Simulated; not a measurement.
# C2HgN2Se2, r2SCAN: a self-consistent calculation at fixed positions

Program: an electronic-structure code (development build), plane waves with its own PAW datasets. The cell is a known structure type with other elements put in, then strained and with its atoms displaced. It was generated, and needn't be a real material.

## Input

Lengths are in Å, energies in eV and positions fractional. Keys for the starting density, mixing and convergence are left out.

```yaml
crystal:
  lattice:
    - [-0.009425, 4.243533, 0.04761]
    - [5.648117, -2.13445, -0.045899]
    - [0.640453, -0.076857, -6.84567]
  atoms:
    - { symbol: C, position: [0.23434, 0.511797, 0.783191] }
    - { symbol: C, position: [0.746333, 0.486038, 0.225608] }
    - { symbol: Hg, position: [0.029933, 0.011813, 0.009601] }
    - { symbol: "N", position: [0.338005, 0.710711, 0.823638] }
    - { symbol: "N", position: [0.653748, 0.302188, 0.158895] }
    - { symbol: Se, position: [0.101771, 0.246472, 0.663779] }
    - { symbol: Se, position: [0.89813, 0.757316, 0.32952] }
kpoints:
  mp_grid: { grid: [5, 3, 3], shift: [0.5, 0.5, 0.0] }
magnetization:
  spin_polarized: false
scf:
  occupations: { method: fermi_dirac, width: 0.146 }
  lower_state_search: "off"
hamiltonian:
  pseudopotentials: { kind: paw }
  xc: r2scan
basis:
  ecutwfc: 500
```

## Result

- Free energy: -26054.1755 eV per cell, -3722.0251 eV per atom (its zero depends on the PAW datasets)
- Energy extrapolated to zero smearing: -26054.1752 eV per cell
- Valence electrons: 70
- k-points at the start of the run: 23
- Spin: not polarised

Electrons near each atom are the smooth valence density's integral over a sphere (radii in Å: C 1.06, Hg 1.40, N 1.02, Se 1.40). The spheres may overlap, only waves up to 11 Å⁻¹ are summed, and the values aren't ionic charges.

| Atom | Electrons |
|---|---|
| C 1 | 4.73 |
| C 2 | 4.78 |
| Hg 3 | 18.48 |
| N 4 | 5.23 |
| N 5 | 5.25 |
| Se 6 | 15.27 |
| Se 7 | 15.36 |

Long-wave Fourier components of the smooth valence density, as the integral over the cell of the density times exp(-iG·r), in electrons:

| h k l | d, Å | Re | Im |
|---|---|---|---|
| 0 0 1 | 6.842 | 9.31 | -1.12 |
| 0 1 0 | 5.617 | 8.90 | -1.20 |
| 0 1 1 | 4.564 | 28.5 | -2.01 |
| 0 1 -1 | 4.148 | -2.24 | -0.02 |
| 1 -1 0 | 3.972 | 24.5 | -1.88 |
| 1 0 0 | 3.966 | 30.4 | -2.87 |
| 1 -1 -1 | 3.520 | 30.2 | -0.39 |
| 1 0 1 | 3.451 | 24.6 | -2.90 |
| 0 0 2 | 3.421 | -6.75 | -2.33 |
| 1 0 -1 | 3.411 | -19.9 | -1.50 |
| 1 -1 1 | 3.356 | -21.4 | -4.10 |
| 0 1 2 | 3.056 | -7.63 | -3.54 |
| 1 -2 0 | 2.811 | 2.64 | -0.18 |
| 0 2 0 | 2.808 | -10.6 | -0.76 |

This state isn't known to be the ground state.
